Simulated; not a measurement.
# SmPd2Ga2, PBE: a self-consistent calculation at fixed positions

Program: an electronic-structure code (development build), plane waves with its own PAW datasets. The cell matches entry 4312427 of the Crystallography Open Database, at 0.985 times its volume per atom.

## Input

Lengths are in Å, energies in eV and positions fractional. Keys for the starting density, mixing and convergence are left out.

```yaml
crystal:
  lattice:
    - [0.0, 4.196176, 0.0]
    - [4.196176, 0.0, 0.0]
    - [2.098088, 2.098088, -5.181287]
  atoms:
    - { symbol: Sm, position: [0.0, 0.0, 0.0] }
    - { symbol: Pd, position: [0.75, 0.25, 0.5] }
    - { symbol: Pd, position: [0.25, 0.75, 0.5] }
    - { symbol: Ga, position: [0.3814, 0.3814, 0.2372] }
    - { symbol: Ga, position: [0.6186, 0.6186, 0.7628] }
kpoints:
  mp_grid: { grid: [5, 5, 4], shift: [0.0, 0.0, 0.5] }
magnetization:
  spin_polarized: false
scf:
  occupations: { method: fermi_dirac }
  lower_state_search: "off"
hamiltonian:
  pseudopotentials: { kind: paw }
  xc: pbe
basis:
  ecutwfc: 420
```

## Result

- Free energy: -29755.5065 eV per cell, -5951.1013 eV per atom (its zero depends on the PAW datasets)
- Energy extrapolated to zero smearing: -29755.0591 eV per cell
- Valence electrons: 78
- k-points at the start of the run: 30
- Spin: not polarised

Electrons near each atom are the smooth valence density's integral over a sphere (radii in Å: Sm 1.40, Pd 1.40, Ga 1.40). The spheres may overlap, only waves up to 11 Å⁻¹ are summed, and the values aren't ionic charges.

| Atom | Electrons |
|---|---|
| Sm 1 | 13.68 |
| Pd 2 | 17.49 |
| Pd 3 | 17.49 |
| Ga 4 | 12.41 |
| Ga 5 | 12.41 |

Long-wave Fourier components of the smooth valence density, as its integral over the cell times exp(-iG·r), in electrons:

| h k l | d, Å | Re | Im |
|---|---|---|---|
| 0 0 1 | 5.181 | -16.5 | 0.00 |
| 0 1 0 | 3.889 | -4.42 | 0.00 |
| 0 1 1 | 3.889 | -4.42 | 0.00 |
| 1 0 0 | 3.889 | -4.42 | 0.00 |
| 1 0 1 | 3.889 | -4.42 | 0.00 |
| 1 1 1 | 2.967 | 3.49 | 0.00 |
| 1 -1 0 | 2.967 | 3.49 | 0.00 |
| 0 1 2 | 2.667 | 18.1 | 0.00 |
| 0 1 -1 | 2.667 | 18.1 | 0.00 |
| 1 0 2 | 2.667 | 18.1 | 0.00 |
| 1 0 -1 | 2.667 | 18.1 | 0.00 |
| 0 0 2 | 2.591 | 11.3 | 0.00 |
| 1 1 0 | 2.575 | 28.9 | 0.00 |
| 1 1 2 | 2.575 | 28.9 | 0.00 |

This state isn't known to be the ground state.
